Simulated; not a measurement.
# Sn2Er2Pt4, PBE: a self-consistent calculation at fixed positions

Program: an electronic-structure code (development build), plane waves with its own PAW datasets. The cell matches entry 1524782 of the Crystallography Open Database, at 0.988 times its volume per atom.

## Input

Lengths are in Å, energies in eV and positions fractional. Keys for the starting density, mixing and convergence are left out.

```yaml
crystal:
  lattice:
    - [4.4793786, 0.0, 0.0]
    - [-2.2396893, 3.8792534, 0.0]
    - [0.0, 0.0, 8.90199317]
  atoms:
    - { symbol: Sn, position: [0.0, 0.0, 0.0] }
    - { symbol: Sn, position: [0.0, 0.0, 0.5] }
    - { symbol: Er, position: [0.3333, 0.6667, 0.25] }
    - { symbol: Er, position: [0.6666, 0.3333, 0.75] }
    - { symbol: Pt, position: [0.3333, 0.6667, 0.59] }
    - { symbol: Pt, position: [0.6666, 0.3333, 0.09] }
    - { symbol: Pt, position: [0.3333, 0.6667, 0.91] }
    - { symbol: Pt, position: [0.6667, 0.3334, 0.41] }
kpoints:
  mp_grid: { grid: [5, 5, 2], shift: [0.0, 0.0, 0.5] }
magnetization:
  spin_polarized: true
scf:
  occupations: { method: fermi_dirac, width: 0.0446 }
hamiltonian:
  pseudopotentials: { kind: paw }
  xc: pbe
basis:
  ecutwfc: 420
```

## Result

- Free energy: -86322.0197 eV per cell, -10790.2525 eV per atom (its zero depends on the PAW datasets)
- Energy extrapolated to zero smearing: -86321.9821 eV per cell
- Valence electrons: 144
- k-points at the start of the run: 25
- Spin: collinear
- Total spin moment of the cell: about 0.0 μB

Electrons near each atom are the smooth valence density's integral over a sphere (radii in Å: Sn 1.40, Er 1.40, Pt 1.40). The spheres may overlap, only waves up to 11 Å⁻¹ are summed, and the values aren't ionic charges. The spin moments are the program's own, from other spheres that don't overlap.

| Atom | Electrons | Spin moment, μB |
|---|---|---|
| Sn 1 | 12.47 | 0.00 |
| Sn 2 | 12.47 | 0.00 |
| Er 3 | 19.99 | -2.71 |
| Er 4 | 19.99 | 2.71 |
| Pt 5 | 17.12 | 0.01 |
| Pt 6 | 17.12 | -0.01 |
| Pt 7 | 17.12 | 0.01 |
| Pt 8 | 17.12 | -0.01 |

Long-wave Fourier components of the smooth valence density, as its integral over the cell times exp(-iG·r), in electrons:

| h k l | d, Å | Re | Im |
|---|---|---|---|
| 0 0 2 | 4.451 | 9.92 | 0.00 |
| 1 0 0 | 3.879 | -23.5 | -0.01 |
| 1 -1 0 | 3.879 | -23.5 | -0.01 |
| 0 1 0 | 3.879 | -23.5 | 0.00 |
| 1 0 1 | 3.556 | -4.45 | -0.01 |
| 1 0 -1 | 3.556 | 4.44 | 0.00 |
| 1 -1 1 | 3.556 | 4.45 | 0.00 |
| 1 -1 -1 | 3.556 | -4.45 | 0.00 |
| 0 1 1 | 3.556 | 4.45 | 0.00 |
| 0 1 -1 | 3.556 | -4.44 | -0.01 |
| 1 0 2 | 2.924 | 21.1 | 0.01 |
| 1 0 -2 | 2.924 | 21.1 | 0.00 |
| 1 -1 2 | 2.924 | 21.1 | 0.00 |
| 1 -1 -2 | 2.924 | 21.1 | 0.00 |

This state isn't known to be the ground state. An open f shell has many self-consistent states, and a run often ends in a higher one.
